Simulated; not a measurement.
# Li4Mn2Ge2O8, PBE: a self-consistent calculation at fixed positions

Program: an electronic-structure code (development build), plane waves with its own PAW datasets. The cell is a known structure type with other elements put in, at an estimated volume. It was generated, and needn't be a real material.

## Input

Lengths are in Å, energies in eV and positions fractional. Keys for the starting density, mixing and convergence are left out.

```yaml
crystal:
  lattice:
    - [6.336275, 0.0, 0.0]
    - [0.0, 5.387234, 0.0]
    - [0.0, 0.0, 4.986581]
  atoms:
    - { symbol: Li, position: [0.7503, 0.8312, 0.995] }
    - { symbol: Li, position: [0.7497, 0.1688, 0.495] }
    - { symbol: Li, position: [0.2497, 0.8312, 0.995] }
    - { symbol: Li, position: [0.2503, 0.1688, 0.495] }
    - { symbol: Mn, position: [0.5, 0.33172, 0.9968] }
    - { symbol: Mn, position: [0.0, 0.66828, 0.4968] }
    - { symbol: Ge, position: [0.0, 0.3209, 0.9851] }
    - { symbol: Ge, position: [0.5, 0.6791, 0.4851] }
    - { symbol: O, position: [0.5, 0.6868, 0.1569] }
    - { symbol: O, position: [0.0, 0.3132, 0.6569] }
    - { symbol: O, position: [0.5, 0.3867, 0.5804] }
    - { symbol: O, position: [0.0, 0.6133, 0.0804] }
    - { symbol: O, position: [0.7887, 0.1799, 0.0979] }
    - { symbol: O, position: [0.7113, 0.8201, 0.5979] }
    - { symbol: O, position: [0.2113, 0.1799, 0.0979] }
    - { symbol: O, position: [0.2887, 0.8201, 0.5979] }
kpoints:
  mp_grid: { grid: [3, 4, 4], shift: [0.5, 0.0, 0.5] }
magnetization:
  spin_polarized: false
scf:
  occupations: { method: gaussian, width: 0.0204 }
  lower_state_search: "off"
hamiltonian:
  pseudopotentials: { kind: paw }
  xc: pbe
basis:
  ecutwfc: 420
```

## Result

- Free energy: -21745.7266 eV per cell, -1359.1079 eV per atom (its zero depends on the PAW datasets)
- Energy extrapolated to zero smearing: -21745.7236 eV per cell
- Valence electrons: 118
- k-points at the start of the run: 12
- Spin: not polarised

Electrons near each atom are the smooth valence density's integral over a sphere (radii in Å: Li 1.40, Mn 1.40, Ge 1.40, O 0.95). The spheres may overlap, only waves up to 11 Å⁻¹ are summed, and the values aren't ionic charges.

| Atom | Electrons |
|---|---|
| Li 1 | 3.63 |
| Li 2 | 3.63 |
| Li 3 | 3.63 |
| Li 4 | 3.63 |
| Mn 5 | 14.44 |
| Mn 6 | 14.44 |
| Ge 7 | 16.76 |
| Ge 8 | 16.76 |
| O 9 | 5.88 |
| O 10 | 5.88 |
| O 11 | 5.85 |
| O 12 | 5.85 |
| O 13 | 5.88 |
| O 14 | 5.88 |
| O 15 | 5.88 |
| O 16 | 5.88 |

Long-wave Fourier components of the smooth valence density, as its integral over the cell times exp(-iG·r), in electrons:

| h k l | d, Å | Re | Im |
|---|---|---|---|
| 0 1 0 | 5.387 | -21.7 | 0.00 |
| 1 1 0 | 4.104 | 0.00 | -6.28 |
| 1 -1 0 | 4.104 | 0.00 | 6.28 |
| 1 0 1 | 3.919 | 5.23 | 2.29 |
| 1 0 -1 | 3.919 | 5.23 | -2.29 |
| 0 1 1 | 3.659 | 2.37 | -35.4 |
| 0 1 -1 | 3.659 | -2.37 | -35.4 |
| 1 1 1 | 3.169 | -0.48 | -1.24 |
| 1 1 -1 | 3.169 | -0.48 | 1.24 |
| 1 -1 1 | 3.169 | -0.48 | -1.24 |
| 1 -1 -1 | 3.169 | -0.48 | 1.24 |
| 2 0 0 | 3.168 | 35.2 | 0.00 |
| 2 1 0 | 2.731 | -37.2 | 0.00 |
| 2 -1 0 | 2.731 | -37.2 | 0.00 |

This state isn't known to be the ground state.
